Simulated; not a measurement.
# Cu2P4, PBE: a self-consistent calculation at fixed positions

Program: an electronic-structure code (development build), plane waves with its own PAW datasets. The cell is a known structure type with other elements put in, then strained and with its atoms displaced. It was generated, and needn't be a real material.

## Input

Lengths are in Å, energies in eV and positions fractional. Keys for the starting density, mixing and convergence are left out.

```yaml
crystal:
  lattice:
    - [5.266341, 0.069403, -0.023082]
    - [0.079063, 5.753014, -0.010833]
    - [-0.012624, -0.005201, 2.806198]
  atoms:
    - { symbol: Cu, position: [0.020313, 0.916163, 0.026872] }
    - { symbol: Cu, position: [0.482052, 0.531111, 0.429953] }
    - { symbol: P, position: [0.201735, 0.370566, 0.036413] }
    - { symbol: P, position: [0.870166, 0.610572, 0.95869] }
    - { symbol: P, position: [0.681263, 0.145497, 0.438988] }
    - { symbol: P, position: [0.338635, 0.845151, 0.323333] }
kpoints:
  mp_grid: { grid: [4, 3, 6], shift: [0.0, 0.0, 0.0] }
magnetization:
  spin_polarized: false
scf:
  occupations: { method: fermi_dirac }
  lower_state_search: "off"
hamiltonian:
  pseudopotentials: { kind: paw }
  xc: pbe
basis:
  ecutwfc: 420
```

## Result

- Free energy: -16269.0704 eV per cell, -2711.5117 eV per atom (its zero depends on the PAW datasets)
- Energy extrapolated to zero smearing: -16269.0245 eV per cell
- Valence electrons: 58
- k-points at the start of the run: 38
- Spin: not polarised

Electrons near each atom are the smooth valence density's integral over a sphere (radii in Å: Cu 1.40, P 1.39). The spheres may overlap, only waves up to 11 Å⁻¹ are summed, and the values aren't ionic charges.

| Atom | Electrons |
|---|---|
| Cu 1 | 19.51 |
| Cu 2 | 19.47 |
| P 3 | 4.81 |
| P 4 | 5.08 |
| P 5 | 4.31 |
| P 6 | 5.50 |

Long-wave Fourier components of the smooth valence density, as its integral over the cell times exp(-iG·r), in electrons:

| h k l | d, Å | Re | Im |
|---|---|---|---|
| 0 1 0 | 5.751 | -3.10 | 12.0 |
| 1 0 0 | 5.265 | 0.12 | -4.75 |
| 1 1 0 | 3.937 | 28.0 | 5.70 |
| 1 -1 0 | 3.832 | 23.8 | -4.74 |
| 0 2 0 | 2.876 | 19.3 | 6.93 |
| 0 0 1 | 2.806 | 2.03 | -10.3 |
| 2 0 0 | 2.632 | 23.9 | 0.35 |
| 1 2 0 | 2.553 | -0.72 | 14.1 |
| 0 1 -1 | 2.526 | 18.2 | 1.80 |
| 0 1 1 | 2.518 | 23.0 | 7.33 |
| 1 -2 0 | 2.496 | -9.60 | -17.9 |
| 1 0 -1 | 2.485 | 28.2 | -5.13 |
| 1 0 1 | 2.467 | 24.4 | 3.12 |
| 2 1 0 | 2.418 | -2.77 | 3.39 |

This state isn't known to be the ground state.
